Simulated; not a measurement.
# In2Tb2Au4, PBE: a self-consistent calculation at fixed positions

Program: an electronic-structure code (development build), plane waves with its own PAW datasets. The cell is strained, with displaced atoms. It was generated, and needn't be a real material.

## Input

Lengths are in Å, energies in eV and positions fractional. Keys for the starting density, mixing and convergence are left out.

```yaml
crystal:
  lattice:
    - [-6.841147, 3.407394, 3.449674]
    - [3.450945, 0.010653, 3.499765]
    - [3.44655, 3.4443, 0.015048]
  atoms:
    - { symbol: In, position: [0.000135, 0.951109, 0.003426] }
    - { symbol: In, position: [0.493372, 0.510421, 0.460446] }
    - { symbol: Tb, position: [0.260194, 0.705731, 0.763741] }
    - { symbol: Tb, position: [0.741439, 0.271712, 0.244602] }
    - { symbol: Au, position: [0.118392, 0.340583, 0.387544] }
    - { symbol: Au, position: [0.616537, 0.89745, 0.849196] }
    - { symbol: Au, position: [0.382708, 0.108079, 0.144615] }
    - { symbol: Au, position: [0.868115, 0.623791, 0.6429] }
kpoints:
  mp_grid: { grid: [3, 4, 4], shift: [0.0, 0.0, 0.5] }
magnetization:
  spin_polarized: true
scf:
  occupations: { method: fermi_dirac }
hamiltonian:
  pseudopotentials: { kind: paw }
  xc: pbe
basis:
  ecutwfc: 420
```

## Result

- Free energy: -83685.6101 eV per cell, -10460.7013 eV per atom (its zero depends on the PAW datasets)
- Energy extrapolated to zero smearing: -83685.3821 eV per cell
- Valence electrons: 140
- k-points at the start of the run: 24
- Spin: collinear
- Total spin moment of the cell: about 11.8 μB

Electrons near each atom are the smooth valence density's integral over a sphere (radii in Å: In 1.40, Tb 1.40, Au 1.40). The spheres may overlap, only waves up to 11 Å⁻¹ are summed, and the values aren't ionic charges. The spin moments are the program's own, from other spheres that don't overlap.

| Atom | Electrons | Spin moment, μB |
|---|---|---|
| In 1 | 11.49 | -0.01 |
| In 2 | 11.54 | -0.01 |
| Tb 3 | 16.84 | 5.82 |
| Tb 4 | 16.85 | 5.83 |
| Au 5 | 17.90 | 0.00 |
| Au 6 | 17.95 | 0.00 |
| Au 7 | 17.96 | 0.00 |
| Au 8 | 17.91 | 0.00 |

Long-wave Fourier components of the smooth valence density, as the integral over the cell of the density times exp(-iG·r), in electrons:

| h k l | d, Å | Re | Im |
|---|---|---|---|
| 1 0 0 | 7.922 | -3.31 | 0.50 |
| 0 1 0 | 4.199 | -1.53 | 0.63 |
| 1 -1 -1 | 4.165 | 2.50 | -2.24 |
| 0 0 1 | 4.151 | -0.72 | -0.31 |
| 0 1 1 | 4.004 | -13.4 | 3.04 |
| 1 -1 0 | 3.988 | -10.5 | -0.09 |
| 1 0 -1 | 3.981 | -6.20 | -2.27 |
| 2 0 0 | 3.961 | -6.10 | 1.05 |
| 1 1 0 | 3.483 | -10.3 | 0.39 |
| 2 -1 -1 | 3.434 | -11.0 | -6.43 |
| 1 0 1 | 3.432 | -10.0 | 2.26 |
| 1 1 1 | 3.179 | -3.19 | 1.18 |
| 2 0 -1 | 3.162 | 0.85 | 4.93 |
| 2 -1 0 | 3.148 | 13.4 | -4.99 |

This state isn't known to be the ground state. An open f shell has many self-consistent states, and a run often ends in a higher one.
